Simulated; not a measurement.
# Se4Cm2, LDA: a self-consistent calculation at fixed positions

Program: an electronic-structure code (development build), plane waves with its own PAW datasets. The cell is strained, with displaced atoms. It was generated, and needn't be a real material.

## Input

Lengths are in Å, energies in eV and positions fractional. Keys for the starting density, mixing and convergence are left out.

```yaml
crystal:
  lattice:
    - [3.944421, -0.006673, -0.100043]
    - [-0.006673, 4.293615, 0.034126]
    - [-0.20441, 0.069726, 8.567659]
  atoms:
    - { symbol: Se, position: [0.023386, 0.040257, 0.012323] }
    - { symbol: Se, position: [0.478069, 0.506742, 0.023427] }
    - { symbol: Se, position: [0.497617, 0.986474, 0.657133] }
    - { symbol: Se, position: [0.961238, 0.508871, 0.34323] }
    - { symbol: Cm, position: [0.532676, 0.016577, 0.291894], spin: 7, spin_axis: [-0.02385, 0.00814, 0.99968] }
    - { symbol: Cm, position: [0.890995, 0.490337, 0.736195], spin: -7, spin_axis: [-0.02385, 0.00814, 0.99968] }
kpoints:
  mp_grid: { grid: [5, 4, 2], shift: [0.0, 0.0, 0.0] }
magnetization:
  noncollinear: true
  spin_orbit: false
scf:
  occupations: { method: fermi_dirac }
hamiltonian:
  pseudopotentials: { kind: paw }
  xc: lda
basis:
  ecutwfc: 420
```

## Result

- Free energy: -53104.2371 eV per cell, -8850.7062 eV per atom (its zero depends on the PAW datasets)
- Energy extrapolated to zero smearing: -53104.2054 eV per cell
- Valence electrons: 100
- k-points at the start of the run: 22
- Spin: spinor wavefunctions
- Total spin moment of the cell: about (0.0, 0.0, 0.0) μB

Electrons near each atom are the smooth valence density's integral over a sphere (radii in Å: Se 1.40, Cm 1.40). The spheres may overlap, only waves up to 11 Å⁻¹ are summed, and the values aren't ionic charges. The spin moments are the program's own, under a smooth weight round each atom that overlaps its neighbours', so an atom can show some of a neighbour's spin and they needn't add up to the total.

| Atom | Electrons | Spin moment (x, y, z), μB |
|---|---|---|
| Se 1 | 14.94 | 0.00, 0.00, 0.00 |
| Se 2 | 14.93 | 0.00, 0.00, 0.01 |
| Se 3 | 15.15 | 0.00, 0.00, -0.03 |
| Se 4 | 15.13 | 0.00, 0.00, 0.03 |
| Cm 5 | 15.40 | -0.14, 0.05, 6.02 |
| Cm 6 | 15.37 | 0.14, -0.05, -6.02 |

Long-wave Fourier components of the smooth valence density, as its integral over the cell times exp(-iG·r), in electrons:

| h k l | d, Å | Re | Im |
|---|---|---|---|
| 0 0 1 | 8.559 | 7.66 | -2.88 |
| 0 1 0 | 4.293 | -0.45 | -2.95 |
| 0 0 2 | 4.279 | -8.41 | -1.54 |
| 1 0 0 | 3.941 | -2.87 | 9.45 |
| 0 1 1 | 3.862 | -3.22 | -4.53 |
| 0 1 -1 | 3.813 | -1.31 | -1.90 |
| 1 0 -1 | 3.648 | 5.10 | -6.45 |
| 1 0 1 | 3.515 | -0.30 | -6.02 |
| 0 1 2 | 3.055 | 1.57 | -13.7 |
| 0 1 -2 | 3.007 | 0.70 | 10.8 |
| 1 0 -2 | 2.973 | 4.48 | -26.8 |
| 1 -1 0 | 2.907 | -16.6 | -3.84 |
| 1 1 0 | 2.899 | -16.3 | -9.65 |
| 0 0 3 | 2.853 | 49.1 | -9.31 |

This state isn't known to be the ground state. An open f shell has many self-consistent states, and a run often ends in a higher one.
